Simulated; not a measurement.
# S8SeFeCr4, a composed functional: a self-consistent calculation at fixed positions

Program: an electronic-structure code (development build), plane waves with its own PAW datasets. The cell is a known structure type with other elements put in, at an estimated volume. It was generated, and needn't be a real material.

## Input

Lengths are in Å, energies in eV and positions fractional. Keys for the starting density, mixing and convergence are left out.

```yaml
crystal:
  lattice:
    - [0.0, 4.97373271, 4.97373271]
    - [4.97373271, 0.0, 4.97373271]
    - [4.97373271, 4.97373271, 0.0]
  atoms:
    - { symbol: S, position: [0.6148, 0.6148, 0.6148] }
    - { symbol: S, position: [0.1556, 0.6148, 0.6148] }
    - { symbol: S, position: [0.6148, 0.6148, 0.1556] }
    - { symbol: S, position: [0.6148, 0.1556, 0.6148] }
    - { symbol: S, position: [0.1317, 0.1317, 0.1317] }
    - { symbol: S, position: [0.6049, 0.1317, 0.1317] }
    - { symbol: S, position: [0.1317, 0.1317, 0.6049] }
    - { symbol: S, position: [0.1317, 0.6049, 0.1317] }
    - { symbol: Se, position: [0.75, 0.75, 0.75] }
    - { symbol: Fe, position: [0.0, 0.0, 0.0] }
    - { symbol: Cr, position: [0.3749, 0.3749, 0.3749] }
    - { symbol: Cr, position: [0.8753, 0.3749, 0.3749] }
    - { symbol: Cr, position: [0.3749, 0.3749, 0.8753] }
    - { symbol: Cr, position: [0.3749, 0.8753, 0.3749] }
kpoints:
  mp_grid: { grid: [3, 3, 3], shift: [0.0, 0.0, 0.0] }
magnetization:
  spin_polarized: false
scf:
  occupations: { method: methfessel_paxton, width: 0.0155 }
  lower_state_search: "off"
hamiltonian:
  pseudopotentials: { kind: paw }
  xc: { exchange: { rpbe: 0.72, pbe: 0.28 }, correlation: pbe }
basis:
  ecutwfc: 420
```

## Result

- Free energy: -30719.1640 eV per cell, -2194.2260 eV per atom (its zero depends on the PAW datasets)
- Energy extrapolated to zero smearing: -30719.1636 eV per cell
- Valence electrons: 136
- k-points at the start of the run: 4
- Spin: not polarised

Electrons near each atom are the smooth valence density's integral over a sphere (radii in Å: S 1.32, Se 1.40, Fe 1.40, Cr 1.40). The spheres may overlap, only waves up to 11 Å⁻¹ are summed, and the values aren't ionic charges.

| Atom | Electrons |
|---|---|
| S 1 | 5.46 |
| S 2 | 5.46 |
| S 3 | 5.46 |
| S 4 | 5.46 |
| S 5 | 5.44 |
| S 6 | 5.44 |
| S 7 | 5.44 |
| S 8 | 5.44 |
| Se 9 | 15.18 |
| Fe 10 | 15.80 |
| Cr 11 | 13.48 |
| Cr 12 | 13.48 |
| Cr 13 | 13.48 |
| Cr 14 | 13.48 |

Long-wave Fourier components of the smooth valence density, as its integral over the cell times exp(-iG·r), in electrons:

| h k l | d, Å | Re | Im |
|---|---|---|---|
| 0 0 1 | 5.743 | -5.11 | -5.56 |
| 0 1 0 | 5.743 | -5.11 | -5.56 |
| 1 0 0 | 5.743 | -5.11 | -5.56 |
| 1 1 1 | 5.743 | -5.11 | 5.56 |
| 0 1 1 | 4.974 | 1.20 | 0.00 |
| 1 0 1 | 4.974 | 1.20 | 0.00 |
| 1 1 0 | 4.974 | 1.20 | 0.00 |
| 0 1 -1 | 3.517 | 24.3 | 0.00 |
| 1 0 -1 | 3.517 | 24.3 | 0.00 |
| 1 1 2 | 3.517 | 24.3 | 0.00 |
| 1 2 1 | 3.517 | 24.3 | 0.00 |
| 1 -1 0 | 3.517 | 24.3 | 0.00 |
| 2 1 1 | 3.517 | 24.3 | 0.00 |
| 0 1 2 | 2.999 | 24.1 | -23.7 |

This state isn't known to be the ground state.
